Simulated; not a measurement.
# SnOYb3, a composed functional: a self-consistent calculation at fixed positions

Program: an electronic-structure code (development build), plane waves with its own PAW datasets. The cell is strained, with displaced atoms. It was generated, and needn't be a real material.

## Input

Lengths are in Å, energies in eV and positions fractional. Keys for the starting density, mixing and convergence are left out.

```yaml
crystal:
  lattice:
    - [4.733301, 0.02354, 0.15822]
    - [0.02354, 4.840731, -0.024114]
    - [0.15822, -0.024114, 4.999545]
  atoms:
    - { symbol: Sn, position: [0.955792, 0.998681, 0.984021], spin: 0.0 }
    - { symbol: O, position: [0.469166, 0.508068, 0.524165], spin: 0.0 }
    - { symbol: Yb, position: [0.989985, 0.476825, 0.462544], spin: 1.0 }
    - { symbol: Yb, position: [0.506594, 0.959672, 0.51631], spin: 1.0 }
    - { symbol: Yb, position: [0.501666, 0.507704, 0.979973], spin: 1.0 }
kpoints:
  mp_grid: { grid: [4, 4, 4], shift: [0, 0, 0] }
magnetization:
  spin_polarized: true
scf:
  occupations: { method: fermi_dirac, width: 0.0576 }
hamiltonian:
  pseudopotentials: { kind: paw }
  xc: { preset: r2scan0, exx: 0.377 }
basis:
  ecutwfc: 500
```

## Result

- Free energy: -48005.7724 eV per cell, -9601.1545 eV per atom (its zero depends on the PAW datasets)
- Energy extrapolated to zero smearing: -48005.7724 eV per cell
- Valence electrons: 92
- k-points at the start of the run: 36
- Spin: collinear, with every site's spin moment under 0.01 μB

Electrons near each atom are the smooth valence density's integral over a sphere (radii in Å: Sn 1.40, O 0.95, Yb 1.40). The spheres may overlap, only waves up to 11 Å⁻¹ are summed, and the values aren't ionic charges.

| Atom | Electrons |
|---|---|
| Sn 1 | 12.39 |
| O 2 | 5.77 |
| Yb 3 | 22.18 |
| Yb 4 | 22.23 |
| Yb 5 | 22.18 |

Long-wave Fourier components of the smooth valence density, as its integral over the cell times exp(-iG·r), in electrons:

| h k l | d, Å | Re | Im |
|---|---|---|---|
| 0 0 1 | 4.991 | -14.0 | 1.90 |
| 0 1 0 | 4.840 | -14.8 | 3.52 |
| 1 0 0 | 4.726 | -14.8 | 4.34 |
| 1 0 1 | 3.549 | -3.54 | -6.29 |
| 0 1 -1 | 3.493 | -2.39 | -5.10 |
| 0 1 1 | 3.457 | -4.85 | 2.54 |
| 1 1 0 | 3.399 | -3.38 | -5.16 |
| 1 -1 0 | 3.364 | -3.40 | 10.9 |
| 1 0 -1 | 3.325 | -3.80 | 9.70 |
| 1 1 1 | 2.863 | 49.5 | 12.7 |
| 1 -1 1 | 2.861 | 49.5 | 1.26 |
| 1 1 -1 | 2.759 | 49.5 | 1.68 |
| 1 -1 -1 | 2.723 | 49.1 | -9.66 |
| 0 0 2 | 2.496 | 52.3 | 7.46 |

This state isn't known to be the ground state.
